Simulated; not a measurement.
# Tl4C4, a composed functional: a self-consistent calculation at fixed positions

Program: an electronic-structure code (development build), plane waves with its own PAW datasets. The cell is disordered. It was generated, and needn't be a real material.

## Input

Lengths are in Å, energies in eV and positions fractional. Keys for the starting density, mixing and convergence are left out.

```yaml
crystal:
  lattice:
    - [5.359539, -0.292687, 0.099546]
    - [0.38196, 8.35096, 1.147258]
    - [-1.126517, 0.535564, 6.340437]
  atoms:
    - { symbol: Tl, position: [0.071895, 0.94485, 0.041316] }
    - { symbol: Tl, position: [0.685909, 0.808048, 0.461161] }
    - { symbol: Tl, position: [0.217556, 0.482666, 0.178741] }
    - { symbol: Tl, position: [0.600521, 0.394251, 0.749384] }
    - { symbol: C, position: [0.415219, 0.046464, 0.682891] }
    - { symbol: C, position: [0.239284, 0.72582, 0.731232] }
    - { symbol: C, position: [0.980866, 0.217372, 0.523169] }
    - { symbol: C, position: [0.548586, 0.163143, 0.19352] }
kpoints:
  mp_grid: { grid: [4, 2, 3], shift: [0.5, 0.0, 0.5] }
magnetization:
  spin_polarized: false
scf:
  occupations: { method: fermi_dirac, width: 0.015 }
  lower_state_search: "off"
hamiltonian:
  pseudopotentials: { kind: paw }
  xc: { exchange: r2scan, correlation: pbe }
basis:
  ecutwfc: 500
```

## Result

- Free energy: -46805.7141 eV per cell, -5850.7143 eV per atom (its zero depends on the PAW datasets)
- Energy extrapolated to zero smearing: -46805.7098 eV per cell
- Valence electrons: 68
- k-points at the start of the run: 12
- Spin: not polarised

Electrons near each atom are the smooth valence density's integral over a sphere (radii in Å: Tl 1.40, C 1.06). The spheres may overlap, only waves up to 11 Å⁻¹ are summed, and the values aren't ionic charges.

| Atom | Electrons |
|---|---|
| Tl 1 | 11.08 |
| Tl 2 | 11.08 |
| Tl 3 | 11.08 |
| Tl 4 | 11.08 |
| C 5 | 2.90 |
| C 6 | 2.96 |
| C 7 | 2.89 |
| C 8 | 2.93 |

Long-wave Fourier components of the smooth valence density, as its integral over the cell times exp(-iG·r), in electrons:

| h k l | d, Å | Re | Im |
|---|---|---|---|
| 0 1 0 | 8.251 | 0.16 | 2.19 |
| 0 0 1 | 6.237 | 0.41 | -0.40 |
| 0 1 1 | 5.567 | 3.96 | -5.67 |
| 1 0 0 | 5.297 | -3.54 | -2.71 |
| 0 1 -1 | 4.540 | -3.38 | -2.46 |
| 1 1 0 | 4.515 | 6.85 | 8.04 |
| 1 0 -1 | 4.406 | 16.9 | -5.77 |
| 1 -1 0 | 4.402 | 7.65 | -0.86 |
| 0 2 0 | 4.125 | 6.64 | 16.1 |
| 1 -1 -1 | 4.105 | -16.4 | -8.41 |
| 0 2 1 | 3.829 | 13.9 | -3.83 |
| 1 0 1 | 3.748 | 1.83 | -22.5 |
| 1 1 -1 | 3.700 | 5.23 | -4.94 |
| 1 1 1 | 3.616 | 23.7 | 17.8 |

This state isn't known to be the ground state.
